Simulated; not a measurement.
# LaIn3Zr, r2SCAN: a self-consistent calculation at fixed positions

Program: an electronic-structure code (development build), plane waves with its own PAW datasets. The cell is a known structure type with other elements put in, at an estimated volume, with no exact symmetry. It was generated, and needn't be a real material.

## Input

Lengths are in Å, energies in eV and positions fractional. Keys for the starting density, mixing and convergence are left out.

```yaml
crystal:
  lattice:
    - [-0.10701958, 4.62129521, 0.05163228]
    - [4.64741924, -0.10701958, 0.04498612]
    - [2.20962479, 2.18761358, -6.32270622]
  atoms:
    - { symbol: La, position: [0.961111, 0.014196, 0.027231] }
    - { symbol: In, position: [0.6385, 0.606654, 0.778277] }
    - { symbol: In, position: [0.416823, 0.407616, 0.190493] }
    - { symbol: In, position: [0.750013, 0.250443, 0.514442] }
    - { symbol: Zr, position: [0.216007, 0.781212, 0.491818] }
kpoints:
  mp_grid: { grid: [4, 4, 3], shift: [0.0, 0.5, 0.0] }
magnetization:
  spin_polarized: false
scf:
  occupations: { method: gaussian, width: 0.0146 }
  lower_state_search: "off"
hamiltonian:
  pseudopotentials: { kind: paw }
  xc: r2scan
basis:
  ecutwfc: 500
```

## Result

- Free energy: -27296.8075 eV per cell, -5459.3615 eV per atom (its zero depends on the PAW datasets)
- Energy extrapolated to zero smearing: -27296.8073 eV per cell
- Valence electrons: 62
- k-points at the start of the run: 24
- Spin: not polarised

Electrons near each atom are the smooth valence density's integral over a sphere (radii in Å: La 1.40, In 1.40, Zr 1.40). The spheres may overlap, only waves up to 11 Å⁻¹ are summed, and the values aren't ionic charges.

| Atom | Electrons |
|---|---|
| La 1 | 8.11 |
| In 2 | 11.73 |
| In 3 | 11.68 |
| In 4 | 11.52 |
| Zr 5 | 9.90 |

Long-wave Fourier components of the smooth valence density, as its integral over the cell times exp(-iG·r), in electrons:

| h k l | d, Å | Re | Im |
|---|---|---|---|
| 0 0 1 | 6.369 | -6.81 | -0.35 |
| 0 1 0 | 4.391 | -7.93 | -1.51 |
| 1 0 0 | 4.372 | -6.87 | 5.84 |
| 0 1 1 | 4.335 | -9.46 | -0.94 |
| 1 0 1 | 4.309 | -12.9 | -0.06 |
| 1 -1 0 | 3.353 | 6.51 | -3.28 |
| 1 1 1 | 3.200 | 6.00 | -1.71 |
| 0 0 2 | 3.184 | 4.63 | -4.94 |
| 0 1 -1 | 3.165 | 7.42 | 1.65 |
| 1 0 -1 | 3.161 | 9.83 | -1.97 |
| 0 1 2 | 3.103 | 8.80 | -2.62 |
| 1 0 2 | 3.090 | 12.3 | 1.77 |
| 1 -1 -1 | 2.969 | 19.2 | 3.91 |
| 1 -1 1 | 2.964 | 21.5 | 2.41 |

This state isn't known to be the ground state.
